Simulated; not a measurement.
# Te2Ni6O12, PBE +U: a self-consistent calculation at fixed positions

Program: an electronic-structure code (development build), plane waves with its own PAW datasets. The cell matches entry 2211031 of the Crystallography Open Database, at 1.006 times its volume per atom.

## Input

Lengths are in Å, energies in eV and positions fractional. Keys for the starting density, mixing and convergence are left out.

```yaml
crystal:
  lattice:
    - [2.55923876, -1.47758254, 9.19556575]
    - [-2.55923876, 1.47757252, 4.59778288]
    - [2.55923876, 4.43272758, 0.0]
  atoms:
    - { symbol: Te, position: [0.20847, 0.70857, 0.5] }
    - { symbol: Te, position: [0.70847, 0.70857, 0.0] }
    - { symbol: Ni, position: [0.00655, 0.50665, 0.5] }
    - { symbol: Ni, position: [0.50655, 0.50665, 0.0] }
    - { symbol: Ni, position: [0.2144, 0.2144, 0.0] }
    - { symbol: Ni, position: [0.7144, 0.2144, 0.5] }
    - { symbol: Ni, position: [0.01272, 0.01262, 0.0] }
    - { symbol: Ni, position: [0.51272, 0.01262, 0.5] }
    - { symbol: O, position: [0.26445, 0.3246, 0.64985] }
    - { symbol: O, position: [0.76445, 0.3246, 0.14985] }
    - { symbol: O, position: [0.4696, 0.9143, 0.145] }
    - { symbol: O, position: [0.9696, 0.9143, 0.645] }
    - { symbol: O, position: [0.11945, 0.6146, 0.20515] }
    - { symbol: O, position: [0.61945, 0.6146, 0.70515] }
    - { symbol: O, position: [0.12445, 0.087, 0.31385] }
    - { symbol: O, position: [0.62445, 0.087, 0.81385] }
    - { symbol: O, position: [0.4488, 0.4383, 0.3618] }
    - { symbol: O, position: [0.9488, 0.4383, 0.8618] }
    - { symbol: O, position: [0.26265, 0.8106, 0.82435] }
    - { symbol: O, position: [0.76265, 0.8106, 0.32435] }
kpoints:
  mp_grid: { grid: [3, 4, 4], shift: [0.5, 0.5, 0.5] }
magnetization:
  spin_polarized: true
scf:
  occupations: { method: fermi_dirac, width: 0.0929 }
hamiltonian:
  pseudopotentials: { kind: paw }
  xc: pbe
  hubbard:
    projectors: all-electron-ortho-atomic
    sites: [{ species: Ni, l: d, u_eff: 3.16 }]
basis:
  ecutwfc: 420
```

## Result

- Free energy: -55789.3701 eV per cell, -2789.4685 eV per atom (its zero depends on the PAW datasets)
- Energy extrapolated to zero smearing: -55789.3701 eV per cell
- Valence electrons: 212
- k-points at the start of the run: 24
- Spin: collinear

Electrons near each atom are the smooth valence density's integral over a sphere (radii in Å: Te 1.40, Ni 1.38, O 0.95). The spheres may overlap, only waves up to 11 Å⁻¹ are summed, and the values aren't ionic charges. The spin moments are the program's own, from other spheres that don't overlap.

| Atom | Electrons | Spin moment, μB |
|---|---|---|
| Te 1 | 15.24 | 0.01 |
| Te 2 | 15.24 | 0.01 |
| Ni 3 | 17.58 | 1.61 |
| Ni 4 | 17.58 | 1.61 |
| Ni 5 | 17.45 | 1.64 |
| Ni 6 | 17.45 | 1.64 |
| Ni 7 | 17.75 | -1.59 |
| Ni 8 | 17.75 | -1.59 |
| O 9 | 5.75 | 0.06 |
| O 10 | 5.75 | 0.06 |
| O 11 | 5.75 | 0.06 |
| O 12 | 5.75 | 0.06 |
| O 13 | 5.75 | 0.06 |
| O 14 | 5.75 | 0.06 |
| O 15 | 5.76 | 0.03 |
| O 16 | 5.76 | 0.03 |
| O 17 | 5.76 | 0.03 |
| O 18 | 5.76 | 0.03 |
| O 19 | 5.76 | 0.03 |
| O 20 | 5.76 | 0.03 |

Long-wave Fourier components of the smooth valence density, as its integral over the cell times exp(-iG·r), in electrons:

| h k l | d, Å | Re | Im |
|---|---|---|---|
| 2 1 0 | 4.598 | -0.01 | 1.94 |
| 0 1 0 | 4.220 | 0.30 | -5.37 |
| 1 0 1 | 4.220 | 0.28 | -5.41 |
| 1 0 -1 | 4.220 | 0.28 | -5.41 |
| 1 1 -1 | 3.729 | 11.6 | -37.1 |
| 2 0 0 | 3.729 | 11.6 | -37.2 |
| 1 1 1 | 3.729 | 11.6 | -37.1 |
| 3 1 -1 | 2.722 | 69.3 | 19.0 |
| 2 2 0 | 2.722 | 69.4 | 19.0 |
| 3 1 1 | 2.722 | 69.3 | 19.0 |
| 1 -1 1 | 2.559 | 67.6 | -0.52 |
| 1 -1 -1 | 2.559 | 67.6 | 0.54 |
| 0 0 2 | 2.559 | 67.6 | 0.53 |
| 3 2 -1 | 2.342 | 7.61 | -10.6 |

This state isn't known to be the ground state.
